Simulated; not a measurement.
# Se6Ga6, PBE: a self-consistent calculation at fixed positions

Program: an electronic-structure code (development build), plane waves with its own PAW datasets. The cell is a slab in vacuum. It was generated, and needn't be a real material.

## Input

Lengths are in Å, energies in eV and positions fractional. Keys for the starting density, mixing and convergence are left out.

```yaml
crystal:
  lattice:
    - [8.355864, 0.0, 0.0]
    - [-0.870687, -3.694278, 0.0]
    - [0.0, 0.0, 22.86185576]
  atoms:
    - { symbol: Se, position: [0.794216, 0.426397, 0.48805098] }
    - { symbol: Se, position: [0.048923, 0.489992, 0.35961898] }
    - { symbol: Se, position: [0.087916, 0.001386, 0.64695838] }
    - { symbol: Se, position: [0.494775, 0.731882, 0.60785736] }
    - { symbol: Ga, position: [0.384294, 0.707364, 0.50746497] }
    - { symbol: Ga, position: [0.434255, 0.182182, 0.33983437] }
    - { symbol: Ga, position: [0.643229, 0.281006, 0.59929836] }
    - { symbol: Ga, position: [0.899058, 0.429215, 0.66016563] }
    - { symbol: Se, position: [0.189048, 0.109965, 0.49694871] }
    - { symbol: Se, position: [0.633251, 0.811404, 0.34910928] }
    - { symbol: Ga, position: [0.607498, 0.828476, 0.45684186] }
    - { symbol: Ga, position: [0.229867, 0.065154, 0.40171593] }
kpoints:
  mp_grid: { grid: [3, 5, 1], shift: [0.0, 0.5, 0.0] }
magnetization:
  spin_polarized: false
scf:
  occupations: { method: fermi_dirac }
hamiltonian:
  pseudopotentials: { kind: paw }
  xc: pbe
basis:
  ecutwfc: 420
efield:
  axis: 3
  dipole_correction: true
```

## Result

- Free energy: -55514.6850 eV per cell, -4626.2237 eV per atom (its zero depends on the PAW datasets)
- Energy extrapolated to zero smearing: -55514.6442 eV per cell
- Valence electrons: 174
- k-points at the start of the run: 8
- Spin: not polarised

Electrons near each atom are the smooth valence density's integral over a sphere (radii in Å: Se 1.40, Ga 1.40). The spheres may overlap, only waves up to 11 Å⁻¹ are summed, and the values aren't ionic charges.

| Atom | Electrons |
|---|---|
| Se 1 | 14.92 |
| Se 2 | 14.89 |
| Se 3 | 14.95 |
| Se 4 | 15.27 |
| Ga 5 | 12.35 |
| Ga 6 | 12.09 |
| Ga 7 | 12.29 |
| Ga 8 | 11.94 |
| Se 9 | 15.17 |
| Se 10 | 15.03 |
| Ga 11 | 12.28 |
| Ga 12 | 12.41 |

Long-wave Fourier components of the smooth valence density, as its integral over the cell times exp(-iG·r), in electrons:

| h k l | d, Å | Re | Im |
|---|---|---|---|
| 0 0 1 | 22.862 | -133 | -6.83 |
| 0 0 2 | 11.431 | 42.6 | 8.07 |
| 1 0 0 | 8.133 | -13.8 | -2.04 |
| 1 0 1 | 7.663 | 7.37 | 14.4 |
| 1 0 -1 | 7.663 | 21.8 | -9.10 |
| 0 0 3 | 7.621 | 29.3 | -4.11 |
| 1 0 2 | 6.627 | -4.19 | -9.94 |
| 1 0 -2 | 6.627 | -25.3 | 2.88 |
| 0 0 4 | 5.715 | -37.9 | 1.13 |
| 1 0 3 | 5.561 | 2.18 | -10.2 |
| 1 0 -3 | 5.561 | 18.8 | 16.5 |
| 1 0 4 | 4.676 | 0.66 | 25.6 |
| 1 0 -4 | 4.676 | -2.07 | -28.3 |
| 0 0 5 | 4.572 | -5.82 | -4.98 |

This state isn't known to be the ground state.
